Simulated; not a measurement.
# Pb4Fe3O8Cl, r2SCAN: a self-consistent calculation at fixed positions

Program: an electronic-structure code (development build), plane waves with its own PAW datasets. The cell is disordered. It was generated, and needn't be a real material.

## Input

Lengths are in Å, energies in eV and positions fractional. Keys for the starting density, mixing and convergence are left out.

```yaml
crystal:
  lattice:
    - [6.756774, -0.51157, 1.186004]
    - [-0.122635, 7.276295, 0.326228]
    - [-1.2436, 1.179973, 5.181402]
  atoms:
    - { symbol: Pb, position: [0.292518, 0.622465, 0.188384] }
    - { symbol: Pb, position: [0.899338, 0.423973, 0.060599] }
    - { symbol: Pb, position: [0.293687, 0.948743, 0.460046] }
    - { symbol: Pb, position: [0.635004, 0.763807, 0.830333] }
    - { symbol: Fe, position: [0.868878, 0.999479, 0.290368] }
    - { symbol: Fe, position: [0.699555, 0.604381, 0.395722] }
    - { symbol: Fe, position: [0.243737, 0.449978, 0.747636] }
    - { symbol: O, position: [0.375475, 0.291062, 0.47112] }
    - { symbol: O, position: [0.633117, 0.337834, 0.758677] }
    - { symbol: O, position: [0.064366, 0.7374, 0.797951] }
    - { symbol: O, position: [0.118203, 0.928648, 0.03837] }
    - { symbol: O, position: [0.93563, 0.993859, 0.73785] }
    - { symbol: O, position: [0.53348, 0.943741, 0.1331] }
    - { symbol: O, position: [0.500973, 0.088694, 0.77478] }
    - { symbol: O, position: [0.038723, 0.681988, 0.461923] }
    - { symbol: Cl, position: [0.528514, 0.244792, 0.153417] }
kpoints:
  mp_grid: { grid: [3, 3, 4], shift: [0.5, 0.0, 0.5] }
magnetization:
  spin_polarized: false
scf:
  occupations: { method: fermi_dirac }
  lower_state_search: "off"
hamiltonian:
  pseudopotentials: { kind: paw }
  xc: r2scan
basis:
  ecutwfc: 500
```

## Result

- Free energy: -66736.2710 eV per cell, -4171.0169 eV per atom (its zero depends on the PAW datasets)
- Energy extrapolated to zero smearing: -66735.9492 eV per cell
- Valence electrons: 159
- k-points at the start of the run: 18
- Spin: not polarised

Electrons near each atom are the smooth valence density's integral over a sphere (radii in Å: Pb 1.40, Fe 1.40, O 0.95, Cl 1.28). The spheres may overlap, only waves up to 11 Å⁻¹ are summed, and the values aren't ionic charges.

| Atom | Electrons |
|---|---|
| Pb 1 | 11.96 |
| Pb 2 | 11.94 |
| Pb 3 | 11.88 |
| Pb 4 | 11.92 |
| Fe 5 | 14.86 |
| Fe 6 | 15.03 |
| Fe 7 | 14.92 |
| O 8 | 5.41 |
| O 9 | 5.36 |
| O 10 | 5.37 |
| O 11 | 5.36 |
| O 12 | 5.31 |
| O 13 | 5.44 |
| O 14 | 5.31 |
| O 15 | 5.43 |
| Cl 16 | 6.17 |

Long-wave Fourier components of the smooth valence density, as its integral over the cell times exp(-iG·r), in electrons:

| h k l | d, Å | Re | Im |
|---|---|---|---|
| 0 1 0 | 7.014 | -4.00 | 19.3 |
| 1 0 0 | 6.844 | -3.57 | 0.38 |
| 0 0 1 | 5.258 | -2.09 | -6.14 |
| 1 -1 0 | 5.068 | 4.40 | -2.94 |
| 0 1 1 | 4.849 | 2.23 | -13.2 |
| 1 1 0 | 4.746 | 0.69 | 13.0 |
| 1 0 -1 | 4.289 | -7.36 | 8.62 |
| 1 -1 -1 | 4.152 | -14.6 | 11.4 |
| 1 0 1 | 4.060 | 13.7 | -0.06 |
| 1 1 1 | 3.787 | -10.6 | -12.3 |
| 0 1 -1 | 3.767 | -8.27 | 4.21 |
| 0 2 0 | 3.507 | 24.1 | 5.29 |
| 2 0 0 | 3.422 | -12.4 | 2.03 |
| 0 2 1 | 3.342 | -19.0 | 1.05 |

This state isn't known to be the ground state.
